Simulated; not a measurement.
# Ba2TiBrO2, B3LYP: a self-consistent calculation at fixed positions

Program: an electronic-structure code (development build), plane waves with its own PAW datasets. The cell is a known structure type with other elements put in, at an estimated volume. It was generated, and needn't be a real material.

## Input

Lengths are in Å, energies in eV and positions fractional. Keys for the starting density, mixing and convergence are left out.

```yaml
crystal:
  lattice:
    - [4.362821, 0.0, 0.0]
    - [-2.181411, 3.778319, 0.0]
    - [-2.181411, 1.25944, 9.993072]
  atoms:
    - { symbol: Ba, position: [0.7475, 0.2525, 0.2425], spin: 0.0 }
    - { symbol: Ba, position: [0.2525, 0.7475, 0.7575], spin: 0.0 }
    - { symbol: Ti, position: [0.5, 0.5, 0.5], spin: 1.0 }
    - { symbol: Br, position: [0.0, 0.0, 0.0], spin: 0.0 }
    - { symbol: O, position: [0.439, 0.561, 0.317], spin: 0.0 }
    - { symbol: O, position: [0.561, 0.439, 0.683], spin: 0.0 }
kpoints:
  mp_grid: { grid: [5, 5, 2], shift: [0, 0, 0] }
magnetization:
  spin_polarized: true
scf:
  occupations: { method: gaussian, width: 0.0762 }
hamiltonian:
  pseudopotentials: { kind: paw }
  xc: b3lyp
basis:
  ecutwfc: 420
```

## Result

- Free energy: -18377.9244 eV per cell, -3062.9874 eV per atom (its zero depends on the PAW datasets)
- Energy extrapolated to zero smearing: -18377.9244 eV per cell
- Valence electrons: 51
- k-points at the start of the run: 18
- Spin: collinear
- Total spin moment of the cell: about 1.0 μB

Electrons near each atom are the smooth valence density's integral over a sphere (radii in Å: Ba 1.40, Ti 1.40, Br 1.40, O 0.95). The spheres may overlap, only waves up to 11 Å⁻¹ are summed, and the values aren't ionic charges. The spin moments are the program's own, from other spheres that don't overlap.

| Atom | Electrons | Spin moment, μB |
|---|---|---|
| Ba 1 | 7.37 | 0.00 |
| Ba 2 | 7.37 | 0.00 |
| Ti 3 | 11.48 | 0.56 |
| Br 4 | 6.13 | 0.00 |
| O 5 | 5.75 | -0.01 |
| O 6 | 5.75 | -0.01 |

Long-wave Fourier components of the smooth valence density, as its integral over the cell times exp(-iG·r), in electrons:

| h k l | d, Å | Re | Im |
|---|---|---|---|
| 0 0 1 | 9.993 | -8.90 | 0.00 |
| 0 0 2 | 4.997 | -5.23 | 0.00 |
| 0 1 0 | 3.749 | -14.1 | 0.00 |
| 1 -1 -1 | 3.749 | -14.1 | 0.00 |
| 1 0 0 | 3.749 | -14.1 | 0.00 |
| 0 1 1 | 3.664 | 10.2 | 0.00 |
| 1 -1 0 | 3.664 | 10.2 | 0.00 |
| 1 0 -1 | 3.664 | 10.2 | 0.00 |
| 0 1 -1 | 3.374 | 20.1 | 0.00 |
| 1 -1 -2 | 3.374 | 20.1 | 0.00 |
| 1 0 1 | 3.374 | 20.1 | 0.00 |
| 0 0 3 | 3.331 | 3.68 | 0.00 |
| 0 1 2 | 3.197 | -1.60 | 0.00 |
| 1 0 -2 | 3.197 | -1.60 | 0.00 |

This state isn't known to be the ground state. A hybrid can settle in a wrong state on a partly filled d or f shell, so these values are doubtful.
